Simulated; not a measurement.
# PLiS4Zn, a composed functional: a self-consistent calculation at fixed positions

Program: an electronic-structure code (development build), plane waves with its own PAW datasets. The cell is a known structure type with other elements put in, at an estimated volume, with no exact symmetry. It was generated, and needn't be a real material.

## Input

Lengths are in Å, energies in eV and positions fractional. Keys for the starting density, mixing and convergence are left out.

```yaml
crystal:
  lattice:
    - [-0.00723518, 5.68863107, 0.0088857]
    - [5.69925831, -0.00723518, -0.00264771]
    - [2.84806763, 2.83379651, -4.42052534]
  atoms:
    - { symbol: P, position: [0.733831, 0.253556, 0.469464] }
    - { symbol: Li, position: [0.527374, 0.510749, 0.971528] }
    - { symbol: S, position: [0.4161, 0.9506, 0.725972] }
    - { symbol: S, position: [0.103878, 0.146176, 0.232897] }
    - { symbol: S, position: [0.865961, 0.332741, 0.755591] }
    - { symbol: S, position: [0.649868, 0.575761, 0.255604] }
    - { symbol: Zn, position: [0.009213, 0.009054, 0.993943] }
kpoints:
  mp_grid: { grid: [4, 4, 4], shift: [0.5, 0.5, 0.0] }
magnetization:
  spin_polarized: false
scf:
  occupations: { method: fermi_dirac }
  lower_state_search: "off"
hamiltonian:
  pseudopotentials: { kind: paw }
  xc: { exchange: { rpbe: 0.54, slater: 0.46 }, correlation: pbe }
basis:
  ecutwfc: 420
```

## Result

- Free energy: -7740.4083 eV per cell, -1105.7726 eV per atom (its zero depends on the PAW datasets)
- Energy extrapolated to zero smearing: -7740.4083 eV per cell
- Valence electrons: 44
- k-points at the start of the run: 32
- Spin: not polarised

Electrons near each atom are the smooth valence density's integral over a sphere (radii in Å: P 1.39, Li 1.40, S 1.32, Zn 1.40). The spheres may overlap, only waves up to 11 Å⁻¹ are summed, and the values aren't ionic charges.

| Atom | Electrons |
|---|---|
| P 1 | 5.70 |
| Li 2 | 3.00 |
| S 3 | 5.73 |
| S 4 | 5.40 |
| S 5 | 5.35 |
| S 6 | 5.63 |
| Zn 7 | 11.77 |

Long-wave Fourier components of the smooth valence density, as the integral over the cell of the density times exp(-iG·r), in electrons:

| h k l | d, Å | Re | Im |
|---|---|---|---|
| 0 1 1 | 4.793 | 8.05 | 4.95 |
| 1 0 0 | 4.792 | 7.59 | 4.88 |
| 0 1 0 | 4.789 | 8.46 | -7.57 |
| 1 0 1 | 4.778 | 9.60 | -4.80 |
| 0 0 1 | 4.424 | 8.93 | 0.26 |
| 1 -1 0 | 4.031 | 8.67 | -1.32 |
| 1 1 1 | 4.021 | 8.41 | -3.48 |
| 1 -1 -1 | 2.984 | 12.8 | 9.16 |
| 1 1 0 | 2.978 | 11.1 | -10.6 |
| 1 -1 1 | 2.975 | 11.7 | -8.57 |
| 1 1 2 | 2.973 | 11.3 | 10.6 |
| 0 2 1 | 2.850 | 3.36 | -0.72 |
| 2 0 1 | 2.844 | 2.21 | 0.30 |
| 1 0 -1 | 2.622 | 6.57 | -0.30 |

This state isn't known to be the ground state.
